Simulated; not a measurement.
# ReO3Ba, r2SCAN +U: a self-consistent calculation at fixed positions

Program: an electronic-structure code (development build), plane waves with its own PAW datasets. The cell is a known structure type with other elements put in, at an estimated volume. It was generated, and needn't be a real material.

## Input

Lengths are in Å, energies in eV and positions fractional. Keys for the starting density, mixing and convergence are left out.

```yaml
crystal:
  lattice:
    - [3.92399351, 0.0, 0.0]
    - [0.0, 3.92399351, 0.0]
    - [0.0, 0.0, 3.92399351]
  atoms:
    - { symbol: Re, position: [0.0, 0.0, 0.0], spin: 3.0 }
    - { symbol: O, position: [0.5, 0.0, 0.0] }
    - { symbol: O, position: [0.0, 0.5, 0.0] }
    - { symbol: O, position: [0.0, 0.0, 0.5] }
    - { symbol: Ba, position: [0.5, 0.5, 0.5] }
kpoints:
  mp_grid: { grid: [5, 5, 5], shift: [0.5, 0.5, 0.5] }
magnetization:
  spin_polarized: true
scf:
  occupations: { method: fermi_dirac }
hamiltonian:
  pseudopotentials: { kind: paw }
  xc: r2scan
  hubbard:
    projectors: all-electron-ortho-atomic
    sites: [{ species: Re, l: d, u_eff: 1.54 }]
basis:
  ecutwfc: 500
```

## Result

- Free energy: -18552.5828 eV per cell, -3710.5166 eV per atom (its zero depends on the PAW datasets)
- Energy extrapolated to zero smearing: -18552.5675 eV per cell
- Valence electrons: 43
- k-points at the start of the run: 10
- Spin: collinear
- Total spin moment of the cell: about 2.0 μB

Electrons near each atom are the smooth valence density's integral over a sphere (radii in Å: Re 1.40, O 0.95, Ba 1.40). The spheres may overlap, only waves up to 11 Å⁻¹ are summed, and the values aren't ionic charges. The spin moments are the program's own, from other spheres that don't overlap.

| Atom | Electrons | Spin moment, μB |
|---|---|---|
| Re 1 | 14.53 | 0.93 |
| O 2 | 5.87 | 0.13 |
| O 3 | 5.87 | 0.13 |
| O 4 | 5.87 | 0.13 |
| Ba 5 | 7.50 | 0.00 |

Eigenvalues of the Hubbard occupation matrices (spin up; spin down):

- Re 1 5d: 0.35 0.35 0.89 0.89 0.89; 0.34 0.34 0.38 0.38 0.38

Long-wave Fourier components of the smooth valence density, as its integral over the cell times exp(-iG·r), in electrons:

| h k l | d, Å | Re | Im |
|---|---|---|---|
| 0 0 1 | 3.924 | 10.2 | 0.00 |
| 0 1 0 | 3.924 | 10.2 | 0.00 |
| 1 0 0 | 3.924 | 10.2 | 0.00 |
| 0 1 1 | 2.775 | 6.11 | 0.00 |
| 0 1 -1 | 2.775 | 6.11 | 0.00 |
| 1 0 1 | 2.775 | 6.11 | 0.00 |
| 1 0 -1 | 2.775 | 6.11 | 0.00 |
| 1 1 0 | 2.775 | 6.11 | 0.00 |
| 1 -1 0 | 2.775 | 6.11 | 0.00 |
| 1 1 1 | 2.265 | -6.65 | 0.00 |
| 1 1 -1 | 2.265 | -6.65 | 0.00 |
| 1 -1 1 | 2.265 | -6.65 | 0.00 |
| 1 -1 -1 | 2.265 | -6.65 | 0.00 |
| 0 0 2 | 1.962 | 14.1 | 0.00 |

This state isn't known to be the ground state.
